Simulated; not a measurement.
# Se4Ga4, BLYP: a self-consistent calculation at fixed positions

Program: an electronic-structure code (development build), plane waves with its own PAW datasets. The cell matches entry 2105478 of the Crystallography Open Database, at 1.000 times its volume per atom.

## Input

Lengths are in Å, energies in eV and positions fractional. Keys for the starting density, mixing and convergence are left out.

```yaml
crystal:
  lattice:
    - [3.74354691, 0.0, 0.0]
    - [-1.87177346, 3.24200364, 0.0]
    - [0.0, 0.0, 15.92132601]
  atoms:
    - { symbol: Se, position: [0.6667, 0.3333, 0.15] }
    - { symbol: Se, position: [0.6666, 0.3333, 0.85] }
    - { symbol: Ga, position: [0.3333, 0.6667, 0.425] }
    - { symbol: Ga, position: [0.3334, 0.6667, 0.575] }
    - { symbol: Ga, position: [0.0, 0.0, 0.075] }
    - { symbol: Ga, position: [0.0, 0.0, 0.925] }
    - { symbol: Se, position: [0.0, 0.0, 0.35] }
    - { symbol: Se, position: [0.0, 0.0, 0.65] }
kpoints:
  mp_grid: { grid: [6, 6, 2], shift: [0.0, 0.0, 0.5] }
magnetization:
  spin_polarized: false
scf:
  occupations: { method: cold, width: 0.0237 }
  lower_state_search: "off"
hamiltonian:
  pseudopotentials: { kind: paw }
  xc: blyp
basis:
  ecutwfc: 420
```

## Result

- Free energy: -37096.6313 eV per cell, -4637.0789 eV per atom (its zero depends on the PAW datasets)
- Energy extrapolated to zero smearing: -37096.6313 eV per cell
- Valence electrons: 116
- k-points at the start of the run: 21
- Spin: not polarised

Electrons near each atom are the smooth valence density's integral over a sphere (radii in Å: Se 1.40, Ga 1.40). The spheres may overlap, only waves up to 11 Å⁻¹ are summed, and the values aren't ionic charges.

| Atom | Electrons |
|---|---|
| Se 1 | 15.13 |
| Se 2 | 15.13 |
| Ga 3 | 12.19 |
| Ga 4 | 12.19 |
| Ga 5 | 12.18 |
| Ga 6 | 12.18 |
| Se 7 | 15.12 |
| Se 8 | 15.12 |

Long-wave Fourier components of the smooth valence density, as its integral over the cell times exp(-iG·r), in electrons:

| h k l | d, Å | Re | Im |
|---|---|---|---|
| 0 0 2 | 7.961 | 9.96 | 0.00 |
| 0 0 4 | 3.980 | -53.5 | 0.00 |
| 1 0 0 | 3.242 | 21.0 | 3.48 |
| 1 -1 0 | 3.242 | 21.0 | -3.48 |
| 0 1 0 | 3.242 | 21.0 | -3.48 |
| 1 0 1 | 3.177 | 5.05 | 26.1 |
| 1 0 -1 | 3.177 | 5.05 | 26.1 |
| 1 -1 1 | 3.177 | 5.05 | -26.1 |
| 1 -1 -1 | 3.177 | 5.05 | -26.1 |
| 0 1 1 | 3.177 | 5.05 | -26.1 |
| 0 1 -1 | 3.177 | 5.05 | -26.1 |
| 1 0 2 | 3.003 | 2.04 | -15.1 |
| 1 0 -2 | 3.003 | 2.03 | -15.1 |
| 1 -1 2 | 3.003 | 2.04 | 15.1 |

This state isn't known to be the ground state.
